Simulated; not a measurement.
# CdCrCl6, HSE06: a self-consistent calculation at fixed positions

Program: an electronic-structure code (development build), plane waves with its own PAW datasets. The cell is a known structure type with other elements put in, at an estimated volume. It was generated, and needn't be a real material.

## Input

Lengths are in Å, energies in eV and positions fractional. Keys for the starting density, mixing and convergence are left out.

```yaml
crystal:
  lattice:
    - [3.164579, 5.48121, 0.0]
    - [-3.164579, 5.48121, 0.0]
    - [0.0, -3.65414, 5.777104]
  atoms:
    - { symbol: Cd, position: [0.5, 0.5, 0.5] }
    - { symbol: Cr, position: [0.0, 0.0, 0.0] }
    - { symbol: Cl, position: [0.22, 0.63, 0.775] }
    - { symbol: Cl, position: [0.925, 0.22, 0.775] }
    - { symbol: Cl, position: [0.63, 0.925, 0.775] }
    - { symbol: Cl, position: [0.78, 0.37, 0.225] }
    - { symbol: Cl, position: [0.075, 0.78, 0.225] }
    - { symbol: Cl, position: [0.37, 0.075, 0.225] }
kpoints:
  mp_grid: { grid: [2, 2, 2], shift: [0, 0, 0] }
magnetization:
  spin_polarized: false
scf:
  occupations: { method: fermi_dirac, width: 0.0794 }
hamiltonian:
  pseudopotentials: { kind: paw }
  xc: hse06
basis:
  ecutwfc: 420
```

## Result

The hybrid ran on the mesh above. Its free energy and density were then corrected to a 4×4×3 mesh, by adding the change that a PBE run showed between the two meshes.

- Free energy: -18120.3133 eV per cell, -2265.0392 eV per atom (its zero depends on the PAW datasets)
- Valence electrons: 76
- k-points at the start of the run: 4
- Spin: not polarised

Electrons near each atom are the smooth valence density's integral over a sphere (radii in Å: Cd 1.40, Cr 1.40, Cl 1.28). The spheres may overlap, only waves up to 11 Å⁻¹ are summed, and the values aren't ionic charges.

| Atom | Electrons |
|---|---|
| Cd 1 | 18.38 |
| Cr 2 | 13.60 |
| Cl 3 | 6.21 |
| Cl 4 | 6.21 |
| Cl 5 | 6.21 |
| Cl 6 | 6.21 |
| Cl 7 | 6.21 |
| Cl 8 | 6.21 |

Long-wave Fourier components of the smooth valence density, as its integral over the cell times exp(-iG·r), in electrons:

| h k l | d, Å | Re | Im |
|---|---|---|---|
| 0 0 1 | 5.777 | 0.18 | 0.00 |
| 0 1 0 | 5.226 | -0.82 | 0.00 |
| 1 0 0 | 5.226 | -0.82 | 0.00 |
| 1 1 -1 | 5.226 | -0.82 | 0.00 |
| 0 1 -1 | 4.632 | 30.4 | 0.00 |
| 1 1 0 | 4.632 | 30.4 | 0.00 |
| 1 0 -1 | 4.632 | 30.4 | 0.00 |
| 1 0 1 | 3.399 | 23.0 | 0.00 |
| 0 1 1 | 3.399 | 23.0 | 0.00 |
| 1 1 -2 | 3.399 | 23.0 | 0.00 |
| 1 2 -1 | 3.165 | 12.9 | 0.00 |
| 1 -1 0 | 3.165 | 12.9 | 0.00 |
| 2 1 -1 | 3.165 | 12.9 | 0.00 |
| 0 1 -2 | 2.930 | -6.31 | 0.00 |

This state isn't known to be the ground state.
